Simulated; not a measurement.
# Zn2Sc2, HSE06: a self-consistent calculation at fixed positions

Program: an electronic-structure code (development build), plane waves with its own PAW datasets. The cell is strained, with displaced atoms. It was generated, and needn't be a real material.

## Input

Lengths are in Å, energies in eV and positions fractional. Keys for the starting density, mixing and convergence are left out.

```yaml
crystal:
  lattice:
    - [3.385966, -0.076289, -3.440757]
    - [0.011024, 3.378726, 0.087313]
    - [3.393624, 0.098337, 3.448415]
  atoms:
    - { symbol: Zn, position: [0.978197, 0.557305, 0.477543] }
    - { symbol: Zn, position: [0.521671, 0.514406, 0.99932] }
    - { symbol: Sc, position: [0.984589, 0.028542, 0.996478] }
    - { symbol: Sc, position: [0.487552, 0.003637, 0.50262] }
kpoints:
  mp_grid: { grid: [2, 3, 2], shift: [0, 0, 0] }
magnetization:
  spin_polarized: false
scf:
  occupations: { method: fermi_dirac }
hamiltonian:
  pseudopotentials: { kind: paw }
  xc: hse06
basis:
  ecutwfc: 420
```

## Result

The hybrid ran on the mesh above. Its free energy and density were then corrected to a 4×5×4 mesh, by adding the change that a PBE run showed between the two meshes.

- Free energy: -10911.1076 eV per cell, -2727.7769 eV per atom (its zero depends on the PAW datasets)
- Valence electrons: 46
- k-points at the start of the run: 8
- Spin: not polarised

Electrons near each atom are the smooth valence density's integral over a sphere (radii in Å: Zn 1.40, Sc 1.40). The spheres may overlap, only waves up to 11 Å⁻¹ are summed, and the values aren't ionic charges.

| Atom | Electrons |
|---|---|
| Zn 1 | 11.31 |
| Zn 2 | 11.31 |
| Sc 3 | 9.38 |
| Sc 4 | 9.34 |

Long-wave Fourier components of the smooth valence density, as its integral over the cell times exp(-iG·r), in electrons:

| h k l | d, Å | Re | Im |
|---|---|---|---|
| 0 0 1 | 4.835 | 0.10 | -1.10 |
| 1 0 0 | 4.825 | -0.01 | 3.01 |
| 1 0 -1 | 3.441 | -4.33 | 2.52 |
| 1 0 1 | 3.390 | -4.03 | -0.06 |
| 0 1 0 | 3.375 | -3.85 | 2.65 |
| 0 1 1 | 2.822 | -0.23 | -1.78 |
| 1 -1 0 | 2.807 | 0.78 | -3.25 |
| 1 1 0 | 2.726 | -0.02 | -0.79 |
| 0 1 -1 | 2.716 | -1.07 | -4.18 |
| 1 -1 -1 | 2.474 | 24.6 | 4.13 |
| 0 0 2 | 2.417 | 24.6 | 2.19 |
| 2 0 0 | 2.413 | 24.0 | 1.75 |
| 1 1 1 | 2.400 | 24.5 | -2.34 |
| 1 -1 1 | 2.384 | 22.8 | 5.94 |

This state isn't known to be the ground state.
